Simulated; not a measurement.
# Ge2O8Ru4, PBEsol: a self-consistent calculation at fixed positions

Program: an electronic-structure code (development build), plane waves with its own PAW datasets. The cell is a known structure type with other elements put in, at an estimated volume. It was generated, and needn't be a real material.

## Input

Lengths are in Å, energies in eV and positions fractional. Keys for the starting density, mixing and convergence are left out.

```yaml
crystal:
  lattice:
    - [0.0, 4.298488, 4.298488]
    - [4.298488, 0.0, 4.298488]
    - [4.298488, 4.298488, 0.0]
  atoms:
    - { symbol: Ge, position: [0.0, 0.0, 0.0] }
    - { symbol: Ge, position: [0.25, 0.25, 0.25] }
    - { symbol: O, position: [0.375, 0.375, 0.375] }
    - { symbol: O, position: [0.375, 0.875, 0.875] }
    - { symbol: O, position: [0.375, 0.375, 0.875] }
    - { symbol: O, position: [0.875, 0.375, 0.875] }
    - { symbol: O, position: [0.875, 0.375, 0.375] }
    - { symbol: O, position: [0.875, 0.875, 0.875] }
    - { symbol: O, position: [0.375, 0.875, 0.375] }
    - { symbol: O, position: [0.875, 0.875, 0.375] }
    - { symbol: Ru, position: [0.625, 0.625, 0.625] }
    - { symbol: Ru, position: [0.125, 0.625, 0.625] }
    - { symbol: Ru, position: [0.625, 0.625, 0.125] }
    - { symbol: Ru, position: [0.625, 0.125, 0.625] }
kpoints:
  mp_grid: { grid: [4, 4, 4], shift: [0.0, 0.0, 0.0] }
magnetization:
  spin_polarized: false
scf:
  occupations: { method: fermi_dirac }
  lower_state_search: "off"
hamiltonian:
  pseudopotentials: { kind: paw }
  xc: pbesol
basis:
  ecutwfc: 420
```

## Result

- Free energy: -36248.6525 eV per cell, -2589.1895 eV per atom (its zero depends on the PAW datasets)
- Energy extrapolated to zero smearing: -36248.4366 eV per cell
- Valence electrons: 140
- k-points at the start of the run: 8
- Spin: not polarised

Electrons near each atom are the smooth valence density's integral over a sphere (radii in Å: Ge 1.40, O 0.95, Ru 1.40). The spheres may overlap, only waves up to 11 Å⁻¹ are summed, and the values aren't ionic charges.

| Atom | Electrons |
|---|---|
| Ge 1 | 14.00 |
| Ge 2 | 14.00 |
| O 3 | 5.67 |
| O 4 | 5.67 |
| O 5 | 5.67 |
| O 6 | 5.67 |
| O 7 | 5.67 |
| O 8 | 5.67 |
| O 9 | 5.67 |
| O 10 | 5.67 |
| Ru 11 | 15.23 |
| Ru 12 | 15.23 |
| Ru 13 | 15.23 |
| Ru 14 | 15.23 |

Long-wave Fourier components of the smooth valence density, as its integral over the cell times exp(-iG·r), in electrons:

| h k l | d, Å | Re | Im |
|---|---|---|---|
| 0 0 1 | 4.963 | -6.71 | 6.71 |
| 0 1 0 | 4.963 | -6.71 | 6.71 |
| 1 0 0 | 4.963 | -6.71 | 6.71 |
| 1 1 1 | 4.963 | -6.71 | -6.71 |
| 0 1 -1 | 3.039 | 19.2 | 0.00 |
| 1 0 -1 | 3.039 | 19.2 | 0.00 |
| 1 1 2 | 3.039 | 19.2 | 0.00 |
| 1 2 1 | 3.039 | 19.2 | 0.00 |
| 1 -1 0 | 3.039 | 19.2 | 0.00 |
| 2 1 1 | 3.039 | 19.2 | 0.00 |
| 0 1 2 | 2.592 | 20.5 | 20.5 |
| 0 2 1 | 2.592 | 20.5 | 20.5 |
| 1 0 2 | 2.592 | 20.5 | 20.5 |
| 1 1 -1 | 2.592 | 20.5 | -20.5 |

This state isn't known to be the ground state.
